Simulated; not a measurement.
# Pd4Eu4Ge4, PBE +U: a self-consistent calculation at fixed positions

Program: an electronic-structure code (development build), plane waves with its own PAW datasets. The cell is a known structure type with other elements put in, then strained and with its atoms displaced. It was generated, and needn't be a real material.

## Input

Lengths are in Å, energies in eV and positions fractional. Keys for the starting density, mixing and convergence are left out.

```yaml
crystal:
  lattice:
    - [6.732458, -0.081583, 0.232354]
    - [-0.081583, 6.688931, -0.086988]
    - [0.232354, -0.086988, 6.67491]
  atoms:
    - { symbol: Pd, position: [0.42972, 0.424609, 0.419531] }
    - { symbol: Pd, position: [0.072751, 0.588733, 0.918829] }
    - { symbol: Pd, position: [0.91204, 0.073803, 0.584251] }
    - { symbol: Pd, position: [0.576822, 0.917401, 0.071942] }
    - { symbol: Eu, position: [0.139265, 0.126329, 0.127912] }
    - { symbol: Eu, position: [0.365889, 0.868227, 0.636822] }
    - { symbol: Eu, position: [0.638536, 0.373279, 0.869725] }
    - { symbol: Eu, position: [0.867559, 0.628502, 0.370371] }
    - { symbol: Ge, position: [0.836971, 0.836724, 0.830073] }
    - { symbol: Ge, position: [0.671856, 0.169133, 0.327723] }
    - { symbol: Ge, position: [0.343515, 0.66375, 0.173209] }
    - { symbol: Ge, position: [0.169172, 0.336663, 0.646575] }
kpoints:
  mp_grid: { grid: [3, 3, 3], shift: [0.0, 0.0, 0.5] }
magnetization:
  spin_polarized: false
scf:
  occupations: { method: fermi_dirac }
hamiltonian:
  pseudopotentials: { kind: paw }
  xc: pbe
  hubbard: { projectors: atomic, sites: [{ species: Eu, l: f, u_eff: 7.2 }] }
basis:
  ecutwfc: 420
```

## Result

- Free energy: -80111.4419 eV per cell, -6675.9535 eV per atom (its zero depends on the PAW datasets)
- Energy extrapolated to zero smearing: -80111.2180 eV per cell
- Valence electrons: 196
- k-points at the start of the run: 14
- Spin: not polarised

Electrons near each atom are the smooth valence density's integral over a sphere (radii in Å: Pd 1.40, Eu 1.40, Ge 1.40). The spheres may overlap, only waves up to 11 Å⁻¹ are summed, and the values aren't ionic charges.

| Atom | Electrons |
|---|---|
| Pd 1 | 17.46 |
| Pd 2 | 17.34 |
| Pd 3 | 17.40 |
| Pd 4 | 17.45 |
| Eu 5 | 14.46 |
| Eu 6 | 14.46 |
| Eu 7 | 14.46 |
| Eu 8 | 14.46 |
| Ge 9 | 13.18 |
| Ge 10 | 13.00 |
| Ge 11 | 13.04 |
| Ge 12 | 13.06 |

Eigenvalues of the Hubbard occupation matrices (for one spin):

- Eu 5 4f: 0.00 0.00 0.00 0.09 1.00 1.00 1.00
- Eu 6 4f: 0.00 0.00 0.01 0.08 1.00 1.00 1.00
- Eu 7 4f: 0.00 0.01 0.01 0.08 1.00 1.00 1.00
- Eu 8 4f: 0.00 0.01 0.01 0.07 1.00 1.00 1.00

Long-wave Fourier components of the smooth valence density, as its integral over the cell times exp(-iG·r), in electrons:

| h k l | d, Å | Re | Im |
|---|---|---|---|
| 1 0 0 | 6.719 | -0.86 | 2.23 |
| 0 1 0 | 6.686 | -0.18 | 2.24 |
| 0 0 1 | 6.661 | -0.51 | 0.53 |
| 1 0 1 | 4.902 | -1.66 | 21.9 |
| 1 -1 0 | 4.795 | 0.27 | 17.6 |
| 0 1 -1 | 4.779 | 4.20 | 18.5 |
| 1 1 0 | 4.686 | 2.13 | 18.8 |
| 0 1 1 | 4.662 | 0.53 | 22.8 |
| 1 0 -1 | 4.576 | 0.45 | -20.6 |
| 1 -1 1 | 4.021 | -17.7 | 0.72 |
| 1 1 1 | 3.889 | -18.9 | -6.33 |
| 1 1 -1 | 3.779 | -15.5 | 2.77 |
| 1 -1 -1 | 3.774 | -18.1 | -5.41 |
| 2 0 0 | 3.360 | 3.06 | 2.22 |

This state isn't known to be the ground state.
